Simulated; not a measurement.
# Se2Li2K2, r2SCAN with spin-orbit coupling: a self-consistent calculation at fixed positions

Program: an electronic-structure code (development build), plane waves with its own PAW datasets. The cell is a known structure type with other elements put in, at an estimated volume. It was generated, and needn't be a real material.

## Input

Lengths are in Å, energies in eV and positions fractional. Keys for the starting density, mixing and convergence are left out.

```yaml
crystal:
  lattice:
    - [4.709714, 0.0, 0.0]
    - [0.0, 4.709714, 0.0]
    - [0.0, 0.0, 7.510821]
  atoms:
    - { symbol: Se, position: [0.25, 0.25, 0.2056] }
    - { symbol: Se, position: [0.75, 0.75, 0.7944] }
    - { symbol: Li, position: [0.75, 0.25, 0.0] }
    - { symbol: Li, position: [0.25, 0.75, 0.0] }
    - { symbol: K, position: [0.25, 0.25, 0.67] }
    - { symbol: K, position: [0.75, 0.75, 0.33] }
kpoints:
  mp_grid: { grid: [4, 4, 3], shift: [0.5, 0.5, 0.0] }
magnetization:
  noncollinear: true
  spin_orbit: true
scf:
  occupations: { method: fermi_dirac }
hamiltonian:
  pseudopotentials: { kind: paw_fr }
  xc: r2scan
basis:
  ecutwfc: 500
```

## Result

- Free energy: -14452.1167 eV per cell, -2408.6861 eV per atom (its zero depends on the PAW datasets)
- Energy extrapolated to zero smearing: -14452.1167 eV per cell
- Valence electrons: 56
- k-points at the start of the run: 6
- Spin: spinor wavefunctions, with every site's spin moment under 0.01 μB

Electrons near each atom are the smooth valence density's integral over a sphere (radii in Å: Se 1.40, Li 1.40, K 1.40). The spheres may overlap, only waves up to 11 Å⁻¹ are summed, and the values aren't ionic charges.

| Atom | Electrons |
|---|---|
| Se 1 | 15.02 |
| Se 2 | 15.02 |
| Li 3 | 2.48 |
| Li 4 | 2.48 |
| K 5 | 7.80 |
| K 6 | 7.80 |

Long-wave Fourier components of the smooth valence density, as the integral over the cell of the density times exp(-iG·r), in electrons:

| h k l | d, Å | Re | Im |
|---|---|---|---|
| 0 0 1 | 7.511 | 6.00 | 0.00 |
| 0 1 1 | 3.990 | -13.9 | 0.00 |
| 0 1 -1 | 3.990 | 13.9 | 0.00 |
| 1 0 1 | 3.990 | -13.9 | 0.00 |
| 1 0 -1 | 3.990 | 13.9 | 0.00 |
| 0 0 2 | 3.755 | -23.6 | 0.00 |
| 1 1 0 | 3.330 | -30.6 | 0.00 |
| 1 -1 0 | 3.330 | 30.6 | 0.00 |
| 1 1 1 | 3.044 | 2.55 | 0.00 |
| 1 1 -1 | 3.044 | 2.55 | 0.00 |
| 1 -1 1 | 3.044 | -2.55 | 0.00 |
| 1 -1 -1 | 3.044 | -2.55 | 0.00 |
| 0 1 2 | 2.936 | -19.8 | 0.00 |
| 0 1 -2 | 2.936 | 19.8 | 0.00 |

This state isn't known to be the ground state.
